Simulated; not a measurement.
# I6Tl2Pb2, r2SCAN: a self-consistent calculation at fixed positions

Program: an electronic-structure code (development build), plane waves with its own PAW datasets. The cell matches entry 7221381 of the Crystallography Open Database, at 1.008 times its volume per atom.

## Input

Lengths are in Å, energies in eV and positions fractional. Keys for the starting density, mixing and convergence are left out.

```yaml
crystal:
  lattice:
    - [4.637212, 0.0, 0.0]
    - [2.318606, -7.462151, 0.0]
    - [0.0, 0.0, -11.888307]
  atoms:
    - { symbol: I, position: [0.9224, 0.1552, 0.75] }
    - { symbol: I, position: [0.0776, 0.8448, 0.25] }
    - { symbol: Tl, position: [0.2489, 0.5022, 0.75] }
    - { symbol: Tl, position: [0.7511, 0.4978, 0.25] }
    - { symbol: I, position: [0.6436, 0.7128, 0.9435] }
    - { symbol: I, position: [0.3564, 0.2872, 0.4435] }
    - { symbol: I, position: [0.3564, 0.2872, 0.0565] }
    - { symbol: I, position: [0.6436, 0.7128, 0.5565] }
    - { symbol: Pb, position: [0.0, 0.0, 0.0] }
    - { symbol: Pb, position: [0.0, 0.0, 0.5] }
kpoints:
  mp_grid: { grid: [4, 3, 2], shift: [0.5, 0.0, 0.5] }
magnetization:
  spin_polarized: false
scf:
  occupations: { method: gaussian, width: 0.1817 }
  lower_state_search: "off"
hamiltonian:
  pseudopotentials: { kind: paw }
  xc: r2scan
basis:
  ecutwfc: 500
```

## Result

- Free energy: -91934.6816 eV per cell, -9193.4682 eV per atom (its zero depends on the PAW datasets)
- Energy extrapolated to zero smearing: -91934.6816 eV per cell
- Valence electrons: 156
- k-points at the start of the run: 6
- Spin: not polarised

Electrons near each atom are the smooth valence density's integral over a sphere (radii in Å: I 1.40, Tl 1.40, Pb 1.40). The spheres may overlap, only waves up to 11 Å⁻¹ are summed, and the values aren't ionic charges.

| Atom | Electrons |
|---|---|
| I 1 | 15.10 |
| I 2 | 15.10 |
| Tl 3 | 11.12 |
| Tl 4 | 11.12 |
| I 5 | 15.09 |
| I 6 | 15.09 |
| I 7 | 15.09 |
| I 8 | 15.09 |
| Pb 9 | 11.81 |
| Pb 10 | 11.81 |

Long-wave Fourier components of the smooth valence density, as its integral over the cell times exp(-iG·r), in electrons:

| h k l | d, Å | Re | Im |
|---|---|---|---|
| 0 1 0 | 7.462 | 4.69 | 0.00 |
| 0 1 1 | 6.320 | 4.21 | 0.00 |
| 0 1 -1 | 6.320 | -4.21 | 0.00 |
| 0 0 2 | 5.944 | 16.6 | 0.00 |
| 0 1 2 | 4.649 | 15.2 | 0.00 |
| 0 1 -2 | 4.649 | 15.2 | 0.00 |
| 1 0 0 | 4.428 | 10.6 | 0.00 |
| 1 1 0 | 4.428 | 10.6 | 0.00 |
| 1 0 1 | 4.150 | -7.74 | 0.00 |
| 1 0 -1 | 4.150 | 7.74 | 0.00 |
| 1 1 1 | 4.150 | 7.74 | 0.00 |
| 1 1 -1 | 4.150 | -7.74 | 0.00 |
| 0 2 0 | 3.731 | -16.8 | 0.00 |
| 0 2 1 | 3.560 | 29.1 | 0.00 |

This state isn't known to be the ground state.
